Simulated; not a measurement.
# C4Ca4In4, PBEsol with spin-orbit coupling: a self-consistent calculation at fixed positions

Program: an electronic-structure code (development build), plane waves with its own PAW datasets. The cell is a known structure type with other elements put in, at an estimated volume. It was generated, and needn't be a real material.

## Input

Lengths are in Å, energies in eV and positions fractional. Keys for the starting density, mixing and convergence are left out.

```yaml
crystal:
  lattice:
    - [7.594326, 0.0, 0.0]
    - [0.0, 4.502488, 0.0]
    - [0.0, 0.0, 8.444581]
  atoms:
    - { symbol: C, position: [0.648, 0.25, 0.061] }
    - { symbol: C, position: [0.852, 0.75, 0.561] }
    - { symbol: C, position: [0.148, 0.25, 0.439] }
    - { symbol: C, position: [0.352, 0.75, 0.939] }
    - { symbol: Ca, position: [0.518, 0.25, 0.683] }
    - { symbol: Ca, position: [0.982, 0.75, 0.183] }
    - { symbol: Ca, position: [0.018, 0.25, 0.817] }
    - { symbol: Ca, position: [0.482, 0.75, 0.317] }
    - { symbol: In, position: [0.268, 0.25, 0.114] }
    - { symbol: In, position: [0.232, 0.75, 0.614] }
    - { symbol: In, position: [0.768, 0.25, 0.386] }
    - { symbol: In, position: [0.732, 0.75, 0.886] }
kpoints:
  mp_grid: { grid: [3, 4, 2], shift: [0.0, 0.5, 0.5] }
magnetization:
  noncollinear: true
  spin_orbit: true
scf:
  occupations: { method: fermi_dirac }
hamiltonian:
  pseudopotentials: { kind: paw_fr }
  xc: pbesol
basis:
  ecutwfc: 420
```

## Result

- Free energy: -30256.8211 eV per cell, -2521.4018 eV per atom (its zero depends on the PAW datasets)
- Energy extrapolated to zero smearing: -30256.7032 eV per cell
- Valence electrons: 108
- k-points at the start of the run: 4
- Spin: spinor wavefunctions, with every site's spin moment under 0.01 μB

Electrons near each atom are the smooth valence density's integral over a sphere (radii in Å: C 1.06, Ca 1.40, In 1.40). The spheres may overlap, only waves up to 11 Å⁻¹ are summed, and the values aren't ionic charges.

| Atom | Electrons |
|---|---|
| C 1 | 3.08 |
| C 2 | 3.08 |
| C 3 | 3.08 |
| C 4 | 3.08 |
| Ca 5 | 8.37 |
| Ca 6 | 8.37 |
| Ca 7 | 8.37 |
| Ca 8 | 8.37 |
| In 9 | 11.40 |
| In 10 | 11.40 |
| In 11 | 11.40 |
| In 12 | 11.40 |

Long-wave Fourier components of the smooth valence density, as its integral over the cell times exp(-iG·r), in electrons:

| h k l | d, Å | Re | Im |
|---|---|---|---|
| 1 0 1 | 5.647 | 1.68 | 0.00 |
| 1 0 -1 | 5.647 | 1.68 | 0.00 |
| 0 0 2 | 4.222 | -4.45 | 0.00 |
| 0 1 1 | 3.973 | -4.15 | 0.00 |
| 0 1 -1 | 3.973 | 4.15 | 0.00 |
| 2 0 0 | 3.797 | -12.7 | 0.00 |
| 1 0 2 | 3.690 | -26.4 | 0.00 |
| 1 0 -2 | 3.690 | 26.4 | 0.00 |
| 1 1 1 | 3.520 | -18.8 | 0.00 |
| 1 1 -1 | 3.520 | -18.8 | 0.00 |
| 1 -1 1 | 3.520 | 18.8 | 0.00 |
| 1 -1 -1 | 3.520 | 18.8 | 0.00 |
| 2 0 1 | 3.463 | 6.16 | 0.00 |
| 2 0 -1 | 3.463 | -6.16 | 0.00 |

This state isn't known to be the ground state.
